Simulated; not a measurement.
# H8O2N2, a composed functional: a self-consistent calculation at fixed positions

Program: an electronic-structure code (development build), plane waves with its own PAW datasets. The cell is a known structure type with other elements put in, at an estimated volume. It was generated, and needn't be a real material.

## Input

Lengths are in Å, energies in eV and positions fractional. Keys for the starting density, mixing and convergence are left out.

```yaml
crystal:
  lattice:
    - [2.17791, 3.772251, 0.0]
    - [-2.17791, 3.772251, 0.0]
    - [0.0, 0.0, 7.029426]
  atoms:
    - { symbol: H, position: [0.457536, 0.084928, 0.428051] }
    - { symbol: H, position: [0.915072, 0.542464, 0.928051] }
    - { symbol: H, position: [0.457587, 0.457571, 0.428071] }
    - { symbol: H, position: [0.542429, 0.915158, 0.928071] }
    - { symbol: H, position: [0.084842, 0.457571, 0.428071] }
    - { symbol: H, position: [0.542429, 0.542413, 0.928071] }
    - { symbol: H, position: [0.3333, 0.3334, 0.217] }
    - { symbol: H, position: [0.6666, 0.6667, 0.717] }
    - { symbol: O, position: [0.3333, 0.3334, 0.0] }
    - { symbol: O, position: [0.6666, 0.6667, 0.5] }
    - { symbol: "N", position: [0.3333, 0.3334, 0.3781] }
    - { symbol: "N", position: [0.6666, 0.6667, 0.8781] }
kpoints:
  mp_grid: { grid: [5, 5, 3], shift: [0.0, 0.0, 0.0] }
magnetization:
  spin_polarized: false
scf:
  occupations: { method: methfessel_paxton, width: 0.046 }
  lower_state_search: "off"
hamiltonian:
  pseudopotentials: { kind: paw }
  xc: { exchange: { rpbe: 0.82, slater: 0.18 }, correlation: pbe }
basis:
  ecutwfc: 420
```

## Result

- Free energy: -2018.4669 eV per cell, -168.2056 eV per atom (its zero depends on the PAW datasets)
- Energy extrapolated to zero smearing: -2018.4656 eV per cell
- Valence electrons: 30
- k-points at the start of the run: 24
- Spin: not polarised

Electrons near each atom are the smooth valence density's integral over a sphere (radii in Å: H 0.66, O 0.95, N 1.02). The spheres may overlap, only waves up to 11 Å⁻¹ are summed, and the values aren't ionic charges.

| Atom | Electrons |
|---|---|
| H 1 | 1.00 |
| H 2 | 1.00 |
| H 3 | 0.99 |
| H 4 | 1.00 |
| H 5 | 1.00 |
| H 6 | 0.99 |
| H 7 | 0.79 |
| H 8 | 0.79 |
| O 9 | 5.43 |
| O 10 | 5.43 |
| N 11 | 5.67 |
| N 12 | 5.67 |

Long-wave Fourier components of the smooth valence density, as its integral over the cell times exp(-iG·r), in electrons:

| h k l | d, Å | Re | Im |
|---|---|---|---|
| 1 1 0 | 3.772 | -11.1 | 0.00 |
| 0 1 0 | 3.772 | -11.1 | 0.00 |
| 1 0 0 | 3.772 | -11.1 | 0.00 |
| 0 0 2 | 3.515 | 11.2 | 10.1 |
| 1 1 1 | 3.324 | 6.03 | 2.63 |
| 1 1 -1 | 3.324 | -6.03 | 2.63 |
| 0 1 1 | 3.324 | -6.03 | -2.63 |
| 0 1 -1 | 3.324 | 6.03 | -2.63 |
| 1 0 1 | 3.324 | -6.03 | -2.63 |
| 1 0 -1 | 3.324 | 6.03 | -2.63 |
| 1 1 2 | 2.571 | -4.23 | -3.69 |
| 1 1 -2 | 2.571 | -4.23 | 3.69 |
| 0 1 2 | 2.571 | -4.23 | -3.69 |
| 0 1 -2 | 2.571 | -4.23 | 3.70 |

This state isn't known to be the ground state.
